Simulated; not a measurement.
# Br6B2, HSE06: a self-consistent calculation at fixed positions

Program: an electronic-structure code (development build), plane waves with its own PAW datasets. The cell matches entry 1511461 of the Crystallography Open Database, at 0.998 times its volume per atom.

## Input

Lengths are in Å, energies in eV and positions fractional. Keys for the starting density, mixing and convergence are left out.

```yaml
crystal:
  lattice:
    - [6.402415, 0.0, 0.0]
    - [-3.201208, 5.544656, 0.0]
    - [0.0, 0.0, 6.860159]
  atoms:
    - { symbol: Br, position: [0.3333, 0.0, 0.25] }
    - { symbol: Br, position: [0.3333, 0.3333, 0.75] }
    - { symbol: Br, position: [0.0, 0.3333, 0.25] }
    - { symbol: Br, position: [0.6667, 0.0, 0.75] }
    - { symbol: Br, position: [0.6667, 0.6667, 0.25] }
    - { symbol: Br, position: [0.0, 0.6667, 0.75] }
    - { symbol: B, position: [0.3333, 0.6667, 0.25] }
    - { symbol: B, position: [0.6666, 0.3333, 0.75] }
kpoints:
  mp_grid: { grid: [2, 2, 2], shift: [0, 0, 0] }
magnetization:
  spin_polarized: false
scf:
  occupations: { method: gaussian, width: 0.0127 }
hamiltonian:
  pseudopotentials: { kind: paw }
  xc: hse06
basis:
  ecutwfc: 420
```

## Result

The hybrid ran on the mesh above. Its free energy and density were then corrected to a 3×3×3 mesh, by adding the change that a PBE run showed between the two meshes.

- Free energy: -17023.4635 eV per cell, -2127.9329 eV per atom (its zero depends on the PAW datasets)
- Valence electrons: 48
- k-points at the start of the run: 8
- Spin: not polarised

Electrons near each atom are the smooth valence density's integral over a sphere (radii in Å: Br 1.40, B 1.15). The spheres may overlap, only waves up to 11 Å⁻¹ are summed, and the values aren't ionic charges.

| Atom | Electrons |
|---|---|
| Br 1 | 6.02 |
| Br 2 | 6.02 |
| Br 3 | 6.02 |
| Br 4 | 6.02 |
| Br 5 | 6.02 |
| Br 6 | 6.02 |
| B 7 | 2.32 |
| B 8 | 2.32 |

Long-wave Fourier components of the smooth valence density, as its integral over the cell times exp(-iG·r), in electrons:

| h k l | d, Å | Re | Im |
|---|---|---|---|
| 0 1 0 | 5.545 | -2.12 | 0.00 |
| 1 -1 0 | 5.545 | -2.12 | 0.00 |
| 1 0 0 | 5.545 | -2.12 | 0.00 |
| 0 1 1 | 4.312 | 3.11 | 0.00 |
| 0 1 -1 | 4.312 | -3.11 | 0.00 |
| 1 -1 1 | 4.312 | 3.11 | 0.00 |
| 1 -1 -1 | 4.312 | -3.11 | 0.00 |
| 1 0 1 | 4.312 | -3.11 | 0.00 |
| 1 0 -1 | 4.312 | 3.11 | 0.00 |
| 0 0 2 | 3.430 | -23.6 | 0.00 |
| 1 -2 0 | 3.201 | -7.09 | 0.00 |
| 1 1 0 | 3.201 | -7.09 | 0.00 |
| 2 -1 0 | 3.201 | -7.09 | 0.00 |
| 0 1 2 | 2.917 | 1.19 | 0.00 |

This state isn't known to be the ground state.
